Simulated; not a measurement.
# Cr2Ir2O6, PBEsol: a self-consistent calculation at fixed positions

Program: an electronic-structure code (development build), plane waves with its own PAW datasets. The cell is a known structure type with other elements put in, at an estimated volume. It was generated, and needn't be a real material.

## Input

Lengths are in Å, energies in eV and positions fractional. Keys for the starting density, mixing and convergence are left out.

```yaml
crystal:
  lattice:
    - [2.902531, 0.0, 0.0]
    - [1.451266, -4.572452, 0.0]
    - [0.0, 0.0, -6.755328]
  atoms:
    - { symbol: Cr, position: [0.25028, 0.49944, 0.013] }
    - { symbol: Cr, position: [0.74972, 0.50056, 0.513] }
    - { symbol: Ir, position: [0.0002, 0.9996, 0.761] }
    - { symbol: Ir, position: [0.9998, 0.0004, 0.261] }
    - { symbol: O, position: [0.92547, 0.14906, 0.00793] }
    - { symbol: O, position: [0.07453, 0.85094, 0.50793] }
    - { symbol: O, position: [0.62873, 0.74254, 0.80835] }
    - { symbol: O, position: [0.37127, 0.25746, 0.30835] }
    - { symbol: O, position: [0.62505, 0.7499, 0.20729] }
    - { symbol: O, position: [0.37495, 0.2501, 0.70729] }
kpoints:
  mp_grid: { grid: [6, 4, 3], shift: [0.0, 0.0, 0.5] }
magnetization:
  spin_polarized: false
scf:
  occupations: { method: gaussian, width: 0.0143 }
  lower_state_search: "off"
hamiltonian:
  pseudopotentials: { kind: paw }
  xc: pbesol
basis:
  ecutwfc: 420
```

## Result

- Free energy: -33647.9638 eV per cell, -3364.7964 eV per atom (its zero depends on the PAW datasets)
- Energy extrapolated to zero smearing: -33647.9624 eV per cell
- Valence electrons: 98
- k-points at the start of the run: 28
- Spin: not polarised

Electrons near each atom are the smooth valence density's integral over a sphere (radii in Å: Cr 1.40, Ir 1.40, O 0.95). The spheres may overlap, only waves up to 11 Å⁻¹ are summed, and the values aren't ionic charges.

| Atom | Electrons |
|---|---|
| Cr 1 | 13.29 |
| Cr 2 | 13.29 |
| Ir 3 | 17.98 |
| Ir 4 | 17.98 |
| O 5 | 5.98 |
| O 6 | 5.98 |
| O 7 | 5.86 |
| O 8 | 5.86 |
| O 9 | 5.87 |
| O 10 | 5.87 |

Long-wave Fourier components of the smooth valence density, as its integral over the cell times exp(-iG·r), in electrons:

| h k l | d, Å | Re | Im |
|---|---|---|---|
| 0 1 0 | 4.572 | 9.07 | 0.00 |
| 0 1 1 | 3.787 | -0.14 | -1.87 |
| 0 1 -1 | 3.787 | 0.14 | -1.87 |
| 0 0 2 | 3.378 | -7.54 | 0.29 |
| 1 0 0 | 2.767 | 14.0 | 0.00 |
| 1 1 0 | 2.767 | 14.0 | 0.00 |
| 0 1 2 | 2.717 | -29.6 | 4.55 |
| 0 1 -2 | 2.717 | -29.6 | -4.55 |
| 1 0 1 | 2.560 | -1.11 | -9.58 |
| 1 0 -1 | 2.560 | 1.11 | -9.58 |
| 1 1 1 | 2.560 | 1.11 | 9.58 |
| 1 1 -1 | 2.560 | -1.11 | 9.58 |
| 0 2 0 | 2.286 | 13.2 | 0.00 |
| 0 2 1 | 2.166 | 0.19 | -6.37 |

This state isn't known to be the ground state.
